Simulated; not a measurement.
# Ag6Sn2, PBE: a self-consistent calculation at fixed positions

Program: an electronic-structure code (development build), plane waves with its own PAW datasets. The cell is strained, with displaced atoms. It was generated, and needn't be a real material.

## Input

Lengths are in Å, energies in eV and positions fractional. Keys for the starting density, mixing and convergence are left out.

```yaml
crystal:
  lattice:
    - [5.993311, -0.005578, -0.111718]
    - [-0.004468, 4.864122, -0.068349]
    - [-0.097048, -0.074127, 5.186985]
  atoms:
    - { symbol: Ag, position: [0.992583, 0.257959, 0.674672] }
    - { symbol: Ag, position: [0.512705, 0.238931, 0.644201] }
    - { symbol: Ag, position: [0.502642, 0.730312, 0.331872] }
    - { symbol: Ag, position: [0.012567, 0.747927, 0.345046] }
    - { symbol: Ag, position: [0.249051, 0.720654, 0.820983] }
    - { symbol: Ag, position: [0.769779, 0.264387, 0.180739] }
    - { symbol: Sn, position: [0.248587, 0.262228, 0.177115] }
    - { symbol: Sn, position: [0.730481, 0.733535, 0.833112] }
kpoints:
  mp_grid: { grid: [3, 4, 4], shift: [0.0, 0.5, 0.5] }
magnetization:
  spin_polarized: false
scf:
  occupations: { method: fermi_dirac }
  lower_state_search: "off"
hamiltonian:
  pseudopotentials: { kind: paw }
  xc: pbe
basis:
  ecutwfc: 420
```

## Result

- Free energy: -57591.6335 eV per cell, -7198.9542 eV per atom (its zero depends on the PAW datasets)
- Energy extrapolated to zero smearing: -57591.5910 eV per cell
- Valence electrons: 142
- k-points at the start of the run: 24
- Spin: not polarised

Electrons near each atom are the smooth valence density's integral over a sphere (radii in Å: Ag 1.40, Sn 1.40). The spheres may overlap, only waves up to 11 Å⁻¹ are summed, and the values aren't ionic charges.

| Atom | Electrons |
|---|---|
| Ag 1 | 18.09 |
| Ag 2 | 18.09 |
| Ag 3 | 18.10 |
| Ag 4 | 18.08 |
| Ag 5 | 18.07 |
| Ag 6 | 18.08 |
| Sn 7 | 12.24 |
| Sn 8 | 12.24 |

Long-wave Fourier components of the smooth valence density, as its integral over the cell times exp(-iG·r), in electrons:

| h k l | d, Å | Re | Im |
|---|---|---|---|
| 1 0 0 | 5.990 | 0.85 | 0.87 |
| 0 0 1 | 5.183 | -10.2 | -0.75 |
| 0 1 0 | 4.863 | -8.25 | -0.30 |
| 1 0 -1 | 3.994 | -5.37 | 0.31 |
| 1 0 1 | 3.849 | 8.52 | -0.65 |
| 1 -1 0 | 3.780 | -12.4 | 4.09 |
| 1 1 0 | 3.770 | 12.0 | -1.80 |
| 0 1 -1 | 3.598 | -7.64 | 0.42 |
| 0 1 1 | 3.497 | 4.10 | 1.28 |
| 1 1 -1 | 3.117 | 3.60 | -2.39 |
| 1 -1 -1 | 3.056 | 0.52 | 7.67 |
| 1 -1 1 | 3.052 | -3.60 | 1.32 |
| 2 0 0 | 2.995 | 9.22 | -2.38 |
| 1 1 1 | 2.985 | 0.08 | -5.09 |

This state isn't known to be the ground state.
